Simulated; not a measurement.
# Ni6Ti5ReGe6, a composed functional: a self-consistent calculation at fixed positions

Program: an electronic-structure code (development build), plane waves with its own PAW datasets. The cell is a crystal's, with a point defect. It was generated, and needn't be a real material.

## Input

Lengths are in Å, energies in eV and positions fractional. Keys for the starting density, mixing and convergence are left out.

```yaml
crystal:
  lattice:
    - [6.595423, -0.09683, -0.216829]
    - [-3.381569, 5.763143, 0.145777]
    - [-0.242987, 0.048348, 7.187527]
  atoms:
    - { symbol: Ni, position: [0.261886, 0.010185, 0.237343] }
    - { symbol: Ni, position: [0.259702, 0.98432, 0.751194] }
    - { symbol: Ni, position: [0.739778, 0.743861, 0.225402] }
    - { symbol: Ni, position: [0.73615, 0.744029, 0.749545] }
    - { symbol: Ni, position: [0.010754, 0.257828, 0.253878] }
    - { symbol: Ni, position: [0.027621, 0.265065, 0.773847] }
    - { symbol: Ti, position: [0.586762, 0.971665, 0.992901] }
    - { symbol: Ti, position: [0.600774, 0.013748, 0.489479] }
    - { symbol: Ti, position: [0.404474, 0.388717, 0.989938] }
    - { symbol: Ti, position: [0.399558, 0.405456, 0.504869] }
    - { symbol: Ti, position: [0.998027, 0.601178, 0.991069] }
    - { symbol: Re, position: [0.989231, 0.579574, 0.482992] }
    - { symbol: Ge, position: [0.362294, 0.671272, 0.244864] }
    - { symbol: Ge, position: [0.331985, 0.663126, 0.742023] }
    - { symbol: Ge, position: [0.686552, 0.321673, 0.238025] }
    - { symbol: Ge, position: [0.665652, 0.334421, 0.743584] }
    - { symbol: Ge, position: [0.017705, 0.987032, 0.013806] }
    - { symbol: Ge, position: [0.003844, 0.001848, 0.51527] }
kpoints:
  mp_grid: { grid: [3, 3, 3], shift: [0.5, 0.0, 0.5] }
magnetization:
  spin_polarized: false
scf:
  occupations: { method: fermi_dirac }
  lower_state_search: "off"
hamiltonian:
  pseudopotentials: { kind: paw }
  xc: { exchange: r2scan, correlation: pbe }
basis:
  ecutwfc: 500
```

## Result

- Free energy: -84287.9333 eV per cell, -4682.6630 eV per atom (its zero depends on the PAW datasets)
- Energy extrapolated to zero smearing: -84287.7297 eV per cell
- Valence electrons: 267
- k-points at the start of the run: 14
- Spin: not polarised

Electrons near each atom are the smooth valence density's integral over a sphere (radii in Å: Ni 1.38, Ti 1.40, Re 1.40, Ge 1.40). The spheres may overlap, only waves up to 11 Å⁻¹ are summed, and the values aren't ionic charges.

| Atom | Electrons |
|---|---|
| Ni 1 | 17.86 |
| Ni 2 | 17.81 |
| Ni 3 | 17.80 |
| Ni 4 | 17.75 |
| Ni 5 | 17.74 |
| Ni 6 | 17.72 |
| Ti 7 | 10.79 |
| Ti 8 | 10.77 |
| Ti 9 | 10.81 |
| Ti 10 | 10.79 |
| Ti 11 | 10.79 |
| Re 12 | 13.34 |
| Ge 13 | 13.39 |
| Ge 14 | 13.46 |
| Ge 15 | 13.44 |
| Ge 16 | 13.35 |
| Ge 17 | 13.62 |
| Ge 18 | 13.27 |

Long-wave Fourier components of the smooth valence density, as its integral over the cell times exp(-iG·r), in electrons:

| h k l | d, Å | Re | Im |
|---|---|---|---|
| 0 0 1 | 7.175 | 3.92 | 0.16 |
| 1 -1 0 | 5.776 | 16.9 | -0.35 |
| 0 1 0 | 5.713 | 14.8 | 1.89 |
| 1 0 0 | 5.634 | 16.6 | -3.25 |
| 1 -1 -1 | 4.647 | 3.75 | -2.50 |
| 1 0 -1 | 4.545 | -5.12 | 0.39 |
| 0 1 1 | 4.495 | 1.59 | 0.55 |
| 0 1 -1 | 4.444 | 6.17 | 4.92 |
| 1 -1 1 | 4.364 | 6.41 | -0.25 |
| 1 0 1 | 4.325 | 3.15 | -2.06 |
| 0 0 2 | 3.588 | -57.7 | -4.34 |
| 1 -2 0 | 3.338 | 11.9 | -29.5 |
| 2 -1 0 | 3.291 | 12.1 | 17.4 |
| 1 1 0 | 3.256 | 2.86 | -31.5 |

This state isn't known to be the ground state.
